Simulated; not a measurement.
# Bi2Cd2I2Se4, PBE: a self-consistent calculation at fixed positions

Program: an electronic-structure code (development build), plane waves with its own PAW datasets. The cell matches entry 4001496 of the Crystallography Open Database, at 0.971 times its volume per atom.

## Input

Lengths are in Å, energies in eV and positions fractional. Keys for the starting density, mixing and convergence are left out.

```yaml
crystal:
  lattice:
    - [0.0, 4.151501, 0.0]
    - [6.76352, -2.07575, 0.0]
    - [0.155038, 0.0, -10.093336]
  atoms:
    - { symbol: Bi, position: [0.28679, 0.57358, 0.31286] }
    - { symbol: Bi, position: [0.71321, 0.42642, 0.68714] }
    - { symbol: Cd, position: [0.0, 0.0, 0.5] }
    - { symbol: Cd, position: [0.0, 0.0, 0.0] }
    - { symbol: I, position: [0.36088, 0.72176, 0.9234] }
    - { symbol: I, position: [0.63912, 0.27824, 0.0766] }
    - { symbol: Se, position: [0.92128, 0.84256, 0.25835] }
    - { symbol: Se, position: [0.07872, 0.15744, 0.74165] }
    - { symbol: Se, position: [0.35803, 0.71606, 0.55798] }
    - { symbol: Se, position: [0.64197, 0.28394, 0.44202] }
kpoints:
  mp_grid: { grid: [5, 3, 2], shift: [0.0, 0.0, 0.5] }
magnetization:
  spin_polarized: false
scf:
  occupations: { method: fermi_dirac }
  lower_state_search: "off"
hamiltonian:
  pseudopotentials: { kind: paw }
  xc: pbe
basis:
  ecutwfc: 420
```

## Result

- Free energy: -78208.5828 eV per cell, -7820.8583 eV per atom (its zero depends on the PAW datasets)
- Energy extrapolated to zero smearing: -78208.5827 eV per cell
- Valence electrons: 168
- k-points at the start of the run: 15
- Spin: not polarised

Electrons near each atom are the smooth valence density's integral over a sphere (radii in Å: Bi 1.40, Cd 1.40, I 1.40, Se 1.40). The spheres may overlap, only waves up to 11 Å⁻¹ are summed, and the values aren't ionic charges.

| Atom | Electrons |
|---|---|
| Bi 1 | 12.71 |
| Bi 2 | 12.71 |
| Cd 3 | 18.67 |
| Cd 4 | 18.65 |
| I 5 | 15.12 |
| I 6 | 15.12 |
| Se 7 | 15.02 |
| Se 8 | 15.02 |
| Se 9 | 15.01 |
| Se 10 | 15.01 |

Long-wave Fourier components of the smooth valence density, as its integral over the cell times exp(-iG·r), in electrons:

| h k l | d, Å | Re | Im |
|---|---|---|---|
| 0 0 1 | 10.093 | -12.5 | 0.00 |
| 0 1 0 | 6.763 | 18.0 | 0.00 |
| 0 1 1 | 5.659 | 19.1 | 0.00 |
| 0 1 -1 | 5.579 | -1.98 | 0.00 |
| 0 0 2 | 5.047 | 27.0 | 0.00 |
| 0 1 2 | 4.075 | 11.5 | 0.00 |
| 0 1 -2 | 4.015 | 35.8 | 0.00 |
| 1 0 0 | 3.969 | 17.1 | 0.00 |
| 1 -1 0 | 3.969 | 17.1 | 0.00 |
| 1 0 1 | 3.699 | 11.2 | 0.00 |
| 1 -1 -1 | 3.699 | 11.2 | 0.00 |
| 1 -1 1 | 3.688 | -8.44 | 0.00 |
| 1 0 -1 | 3.688 | -8.44 | 0.00 |
| 0 2 0 | 3.381 | -12.0 | 0.00 |

This state isn't known to be the ground state.
